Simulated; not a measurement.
# Zr2Mo4, PBE0: a self-consistent calculation at fixed positions

Program: an electronic-structure code (development build), plane waves with its own PAW datasets. The cell is a known structure type with other elements put in, at an estimated volume. It was generated, and needn't be a real material.

## Input

Lengths are in Å, energies in eV and positions fractional. Keys for the starting density, mixing and convergence are left out.

```yaml
crystal:
  lattice:
    - [0.0, 3.824308, 3.824308]
    - [3.824308, 0.0, 3.824308]
    - [3.824308, 3.824308, 0.0]
  atoms:
    - { symbol: Zr, position: [0.0, 0.0, 0.0] }
    - { symbol: Zr, position: [0.25, 0.25, 0.25] }
    - { symbol: Mo, position: [0.625, 0.625, 0.625] }
    - { symbol: Mo, position: [0.125, 0.625, 0.625] }
    - { symbol: Mo, position: [0.625, 0.625, 0.125] }
    - { symbol: Mo, position: [0.625, 0.125, 0.625] }
kpoints:
  mp_grid: { grid: [2, 2, 2], shift: [0, 0, 0] }
magnetization:
  spin_polarized: false
scf:
  occupations: { method: gaussian, width: 0.2433 }
hamiltonian:
  pseudopotentials: { kind: paw }
  xc: pbe0
basis:
  ecutwfc: 420
```

## Result

The hybrid ran on the mesh above. Its free energy and density were then corrected to a 4×4×4 mesh, by adding the change that a PBE run showed between the two meshes.

- Free energy: -28202.4623 eV per cell, -4700.4104 eV per atom (its zero depends on the PAW datasets)
- Valence electrons: 80
- k-points at the start of the run: 3
- Spin: not polarised

Electrons near each atom are the smooth valence density's integral over a sphere (radii in Å: Zr 1.40, Mo 1.40). The spheres may overlap, only waves up to 11 Å⁻¹ are summed, and the values aren't ionic charges.

| Atom | Electrons |
|---|---|
| Zr 1 | 9.88 |
| Zr 2 | 9.88 |
| Mo 3 | 12.77 |
| Mo 4 | 12.77 |
| Mo 5 | 12.77 |
| Mo 6 | 12.77 |

Long-wave Fourier components of the smooth valence density, as its integral over the cell times exp(-iG·r), in electrons:

| h k l | d, Å | Re | Im |
|---|---|---|---|
| 1 1 1 | 4.416 | -6.42 | -6.42 |
| 0 0 1 | 4.416 | -6.42 | 6.42 |
| 0 1 0 | 4.416 | -6.42 | 6.42 |
| 1 0 0 | 4.416 | -6.42 | 6.42 |
| 1 1 2 | 2.704 | 10.2 | 0.00 |
| 1 2 1 | 2.704 | 10.2 | 0.00 |
| 1 -1 0 | 2.704 | 10.2 | 0.00 |
| 2 1 1 | 2.704 | 10.2 | 0.00 |
| 0 1 -1 | 2.704 | 10.2 | 0.00 |
| 1 0 -1 | 2.704 | 10.2 | 0.00 |
| 0 1 2 | 2.306 | 11.7 | 11.7 |
| 0 2 1 | 2.306 | 11.7 | 11.7 |
| 1 0 2 | 2.306 | 11.7 | 11.7 |
| 1 2 0 | 2.306 | 11.7 | 11.7 |

This state isn't known to be the ground state.
